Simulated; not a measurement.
# NH2, a composed functional: a self-consistent calculation at fixed positions

Program: an electronic-structure code (development build), plane waves with its own PAW datasets. The system is an isolated atom, molecule or cluster in a periodic box.

## Input

Lengths are in Å, energies in eV and positions fractional. Keys for the starting density, mixing and convergence are left out.

```yaml
crystal:
  lattice:
    - [9.826212, 0.0, 0.0]
    - [0.0, 9.146454, 0.0]
    - [0.0, 0.0, 10.360994]
  atoms:
    - { symbol: "N", position: [0.472866062, 0.475811673, 0.499219472], spin: 1.0 }
    - { symbol: H, position: [0.506097537, 0.524188327, 0.578466628] }
    - { symbol: H, position: [0.527133938, 0.507374398, 0.421533372] }
kpoints:
  mp_grid: { grid: [1, 1, 1], shift: [0.0, 0.0, 0.0] }
magnetization:
  spin_polarized: true
scf:
  occupations: { method: gaussian, width: 0.0117 }
hamiltonian:
  pseudopotentials: { kind: paw }
  xc: { exchange: r2scan, correlation: pbe }
basis:
  ecutwfc: 500
```

## Result

- Free energy: -415.3878 eV per cell, -138.4626 eV per atom (its zero depends on the PAW datasets)
- Energy extrapolated to zero smearing: -415.3878 eV per cell
- Valence electrons: 7
- k-points at the start of the run: 1
- Spin: collinear
- Total spin moment of the cell: about 1.0 μB

Electrons near each atom are the smooth valence density's integral over a sphere (radii in Å: N 1.02, H 0.66). The spheres may overlap, only waves up to 11 Å⁻¹ are summed, and the values aren't ionic charges. The spin moments are the program's own, from other spheres that don't overlap.

| Atom | Electrons | Spin moment, μB |
|---|---|---|
| N 1 | 5.04 | 0.23 |
| H 2 | 1.03 | -0.01 |
| H 3 | 0.99 | -0.01 |

Long-wave Fourier components of the smooth valence density, as its integral over the cell times exp(-iG·r), in electrons:

| h k l | d, Å | Re | Im |
|---|---|---|---|
| 0 0 1 | 10.361 | -6.57 | -0.03 |
| 1 0 0 | 9.826 | -6.59 | -0.77 |
| 0 1 0 | 9.146 | -6.57 | -0.68 |
| 1 0 1 | 7.130 | 6.23 | 0.78 |
| 1 0 -1 | 7.130 | 6.16 | 0.73 |
| 0 1 1 | 6.857 | 6.14 | 0.69 |
| 0 1 -1 | 6.857 | 6.22 | 0.63 |
| 1 1 0 | 6.695 | 6.01 | 1.34 |
| 1 -1 0 | 6.695 | 6.39 | 0.09 |
| 1 1 1 | 5.623 | -5.64 | -1.33 |
| 1 1 -1 | 5.623 | -5.65 | -1.29 |
| 1 -1 1 | 5.623 | -6.08 | -0.11 |
| 1 -1 -1 | 5.623 | -5.94 | -0.06 |
| 0 0 2 | 5.181 | 5.46 | 0.05 |

This state isn't known to be the ground state.
